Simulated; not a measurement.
# Cu2FeC6N6, a composed functional +U: a self-consistent calculation at fixed positions

Program: an electronic-structure code (development build), plane waves with its own PAW datasets. The cell is disordered. It was generated, and needn't be a real material.

## Input

Lengths are in Å, energies in eV and positions fractional. Keys for the starting density, mixing and convergence are left out.

```yaml
crystal:
  lattice:
    - [5.545795, -0.558075, -0.426047]
    - [0.518596, 6.440093, -0.510199]
    - [-0.098613, -0.027064, 7.835485]
  atoms:
    - { symbol: Cu, position: [0.551768, 0.276531, 0.987939] }
    - { symbol: Cu, position: [0.139842, 0.606761, 0.738743] }
    - { symbol: Fe, position: [0.348243, 0.519962, 0.347911] }
    - { symbol: C, position: [0.81815, 0.598578, 0.222409] }
    - { symbol: C, position: [0.766007, 0.866982, 0.015245] }
    - { symbol: C, position: [0.772359, 0.920582, 0.408873] }
    - { symbol: C, position: [0.098883, 0.118458, 0.249335] }
    - { symbol: C, position: [0.057533, 0.377503, 0.032966] }
    - { symbol: C, position: [0.221131, 0.926283, 0.503869] }
    - { symbol: "N", position: [0.847003, 0.212234, 0.688242] }
    - { symbol: "N", position: [0.421596, 0.249351, 0.621588] }
    - { symbol: "N", position: [0.430772, 0.897603, 0.190049] }
    - { symbol: "N", position: [0.713723, 0.856316, 0.703647] }
    - { symbol: "N", position: [0.7861, 0.29518, 0.394442] }
    - { symbol: "N", position: [0.118895, 0.023338, 0.91356] }
kpoints:
  mp_grid: { grid: [3, 3, 3], shift: [0.0, 0.5, 0.0] }
magnetization:
  spin_polarized: false
scf:
  occupations: { method: fermi_dirac }
  lower_state_search: "off"
hamiltonian:
  pseudopotentials: { kind: paw }
  xc: { exchange: { rpw86: 0.57, pbe: 0.43 }, correlation: pbe }
  hubbard:
    projectors: all-electron-ortho-atomic
    sites:
      - { species: Cu, l: d, u_eff: 1.28 }
      - { species: Fe, l: d, u_eff: 3.76 }
basis:
  ecutwfc: 420
```

## Result

- Free energy: -21544.9019 eV per cell, -1436.3268 eV per atom (its zero depends on the PAW datasets)
- Energy extrapolated to zero smearing: -21544.6644 eV per cell
- Valence electrons: 108
- k-points at the start of the run: 14
- Spin: not polarised

Electrons near each atom are the smooth valence density's integral over a sphere (radii in Å: Cu 1.40, Fe 1.40, C 1.06, N 1.02). The spheres may overlap, only waves up to 11 Å⁻¹ are summed, and the values aren't ionic charges.

| Atom | Electrons |
|---|---|
| Cu 1 | 17.75 |
| Cu 2 | 17.74 |
| Fe 3 | 14.56 |
| C 4 | 2.93 |
| C 5 | 2.85 |
| C 6 | 2.84 |
| C 7 | 2.87 |
| C 8 | 2.93 |
| C 9 | 2.85 |
| N 10 | 4.03 |
| N 11 | 4.09 |
| N 12 | 4.11 |
| N 13 | 4.08 |
| N 14 | 4.10 |
| N 15 | 4.07 |

Eigenvalues of the Hubbard occupation matrices (for one spin):

- Cu 1 3d: 0.97 0.97 0.98 0.99 0.99
- Cu 2 3d: 0.96 0.98 0.99 0.99 0.99
- Fe 3 3d: 0.13 0.16 0.98 0.98 0.99

Long-wave Fourier components of the smooth valence density, as its integral over the cell times exp(-iG·r), in electrons:

| h k l | d, Å | Re | Im |
|---|---|---|---|
| 0 0 1 | 7.777 | 4.78 | 4.31 |
| 0 1 0 | 6.457 | -14.7 | -9.35 |
| 1 0 0 | 5.567 | -7.17 | -10.8 |
| 0 1 -1 | 5.189 | 8.83 | -13.3 |
| 0 1 1 | 4.773 | 1.13 | -13.2 |
| 1 0 -1 | 4.732 | -9.93 | -6.46 |
| 1 0 1 | 4.346 | -4.24 | 22.3 |
| 1 -1 0 | 4.261 | -9.94 | 0.94 |
| 1 1 0 | 4.173 | 12.6 | 32.4 |
| 0 0 2 | 3.889 | -6.48 | 7.65 |
| 1 1 -1 | 3.879 | 14.1 | 7.71 |
| 1 -1 -1 | 3.758 | -6.22 | -2.99 |
| 1 -1 1 | 3.717 | 4.00 | -34.4 |
| 1 1 1 | 3.503 | -19.2 | -0.71 |

This state isn't known to be the ground state.
